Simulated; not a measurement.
# F2S2Er2, PBE with spin-orbit coupling: a self-consistent calculation at fixed positions

Program: an electronic-structure code (development build), plane waves with its own PAW datasets. The cell is strained, with displaced atoms. It was generated, and needn't be a real material.

## Input

Lengths are in Å, energies in eV and positions fractional. Keys for the starting density, mixing and convergence are left out.

```yaml
crystal:
  lattice:
    - [3.751184, 0.015802, -0.013362]
    - [0.015802, 3.709613, 0.006536]
    - [-0.024304, 0.011888, 6.828959]
  atoms:
    - { symbol: F, position: [0.765499, 0.25524, 0.98652] }
    - { symbol: F, position: [0.289384, 0.760933, 0.015294] }
    - { symbol: S, position: [0.295676, 0.293607, 0.579822] }
    - { symbol: S, position: [0.767606, 0.771295, 0.33593] }
    - { symbol: Er, position: [0.282059, 0.180631, 0.210858], spin: 3, spin_axis: [-0.20429, 0.57042, 0.79554] }
    - { symbol: Er, position: [0.718252, 0.751315, 0.794917], spin: 3, spin_axis: [-0.20429, 0.57042, 0.79554] }
kpoints:
  mp_grid: { grid: [5, 5, 3], shift: [0.0, 0.5, 0.0] }
magnetization:
  noncollinear: true
  spin_orbit: true
scf:
  occupations: { method: fermi_dirac }
hamiltonian:
  pseudopotentials: { kind: paw_fr }
  xc: pbe
total_charge: -1
basis:
  ecutwfc: 420
```

## Result

- Free energy: -27620.6968 eV per cell, -4603.4495 eV per atom (its zero depends on the PAW datasets)
- Energy extrapolated to zero smearing: -27620.5692 eV per cell
- Valence electrons: 71
- k-points at the start of the run: 75
- Spin: spinor wavefunctions
- Total spin moment of the cell: about (-1.7, 2.4, 2.3) μB

Electrons near each atom are the smooth valence density's integral over a sphere (radii in Å: F 0.96, S 1.32, Er 1.40). The spheres may overlap, only waves up to 11 Å⁻¹ are summed, and the values aren't ionic charges. The spin moments are the program's own, under a smooth weight round each atom that overlaps its neighbours', so an atom can show some of a neighbour's spin and they needn't add up to the total.

| Atom | Electrons | Spin moment (x, y, z), μB |
|---|---|---|
| F 1 | 6.79 | -0.02, 0.04, 0.02 |
| F 2 | 6.83 | -0.04, 0.04, 0.05 |
| S 3 | 5.50 | -0.01, 0.01, 0.01 |
| S 4 | 5.61 | -0.01, 0.01, 0.01 |
| Er 5 | 20.35 | -1.28, 0.43, 1.62 |
| Er 6 | 20.11 | -0.38, 1.87, 0.55 |

Long-wave Fourier components of the smooth valence density, as its integral over the cell times exp(-iG·r), in electrons:

| h k l | d, Å | Re | Im |
|---|---|---|---|
| 0 0 1 | 6.829 | 16.3 | -2.28 |
| 1 0 0 | 3.751 | -8.08 | 0.34 |
| 0 1 0 | 3.709 | 6.80 | 1.62 |
| 0 0 2 | 3.414 | -15.7 | 0.89 |
| 1 0 -1 | 3.298 | 24.1 | 2.27 |
| 1 0 1 | 3.278 | -27.7 | 1.24 |
| 0 1 1 | 3.264 | -20.7 | -5.08 |
| 0 1 -1 | 3.255 | 25.3 | 8.89 |
| 1 1 0 | 2.649 | -20.0 | -6.22 |
| 1 -1 0 | 2.626 | 17.7 | -3.87 |
| 1 0 -2 | 2.534 | 21.1 | -2.11 |
| 0 1 2 | 2.517 | -18.8 | -4.38 |
| 1 0 2 | 2.516 | -14.2 | -0.47 |
| 0 1 -2 | 2.508 | 8.63 | -0.52 |

This state isn't known to be the ground state. An open f shell has many self-consistent states, and a run often ends in a higher one.
